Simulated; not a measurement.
# NbIr3, PBE: a self-consistent calculation at fixed positions

Program: an electronic-structure code (development build), plane waves with its own PAW datasets. The cell is a known structure type with other elements put in, then strained and with its atoms displaced. It was generated, and needn't be a real material.

## Input

Lengths are in Å, energies in eV and positions fractional. Keys for the starting density, mixing and convergence are left out.

```yaml
crystal:
  lattice:
    - [3.950309, 0.046923, -0.045223]
    - [0.046923, 3.808503, -0.028047]
    - [-0.045223, -0.028047, 4.197131]
  atoms:
    - { symbol: Nb, position: [0.008775, 0.043853, 0.98889] }
    - { symbol: Ir, position: [0.026526, 0.500818, 0.497341] }
    - { symbol: Ir, position: [0.507492, 0.014968, 0.487434] }
    - { symbol: Ir, position: [0.508067, 0.456591, 0.007804] }
kpoints:
  mp_grid: { grid: [5, 5, 4], shift: [0.5, 0.5, 0.5] }
magnetization:
  spin_polarized: false
scf:
  occupations: { method: fermi_dirac }
  lower_state_search: "off"
hamiltonian:
  pseudopotentials: { kind: paw }
  xc: pbe
basis:
  ecutwfc: 420
```

## Result

- Free energy: -40359.8791 eV per cell, -10089.9698 eV per atom (its zero depends on the PAW datasets)
- Energy extrapolated to zero smearing: -40359.8449 eV per cell
- Valence electrons: 64
- k-points at the start of the run: 50
- Spin: not polarised

Electrons near each atom are the smooth valence density's integral over a sphere (radii in Å: Nb 1.40, Ir 1.40). The spheres may overlap, only waves up to 11 Å⁻¹ are summed, and the values aren't ionic charges.

| Atom | Electrons |
|---|---|
| Nb 1 | 11.52 |
| Ir 2 | 16.06 |
| Ir 3 | 16.07 |
| Ir 4 | 16.15 |

Long-wave Fourier components of the smooth valence density, as its integral over the cell times exp(-iG·r), in electrons:

| h k l | d, Å | Re | Im |
|---|---|---|---|
| 0 0 1 | 4.196 | -3.72 | -1.21 |
| 1 0 0 | 3.949 | -3.80 | -1.32 |
| 0 1 0 | 3.807 | -3.50 | -6.68 |
| 1 0 -1 | 2.908 | -3.10 | -0.25 |
| 1 0 1 | 2.845 | -2.93 | 2.74 |
| 0 1 -1 | 2.839 | -2.81 | -3.76 |
| 0 1 1 | 2.801 | -2.92 | -3.15 |
| 1 1 0 | 2.774 | -3.35 | 2.84 |
| 1 -1 0 | 2.709 | -3.44 | -0.49 |
| 1 1 -1 | 2.342 | 25.8 | -2.89 |
| 1 1 1 | 2.288 | 25.5 | -1.51 |
| 1 -1 -1 | 2.281 | 25.3 | -2.69 |
| 1 -1 1 | 2.270 | 24.7 | -1.36 |
| 0 0 2 | 2.098 | 22.4 | 1.13 |

This state isn't known to be the ground state.
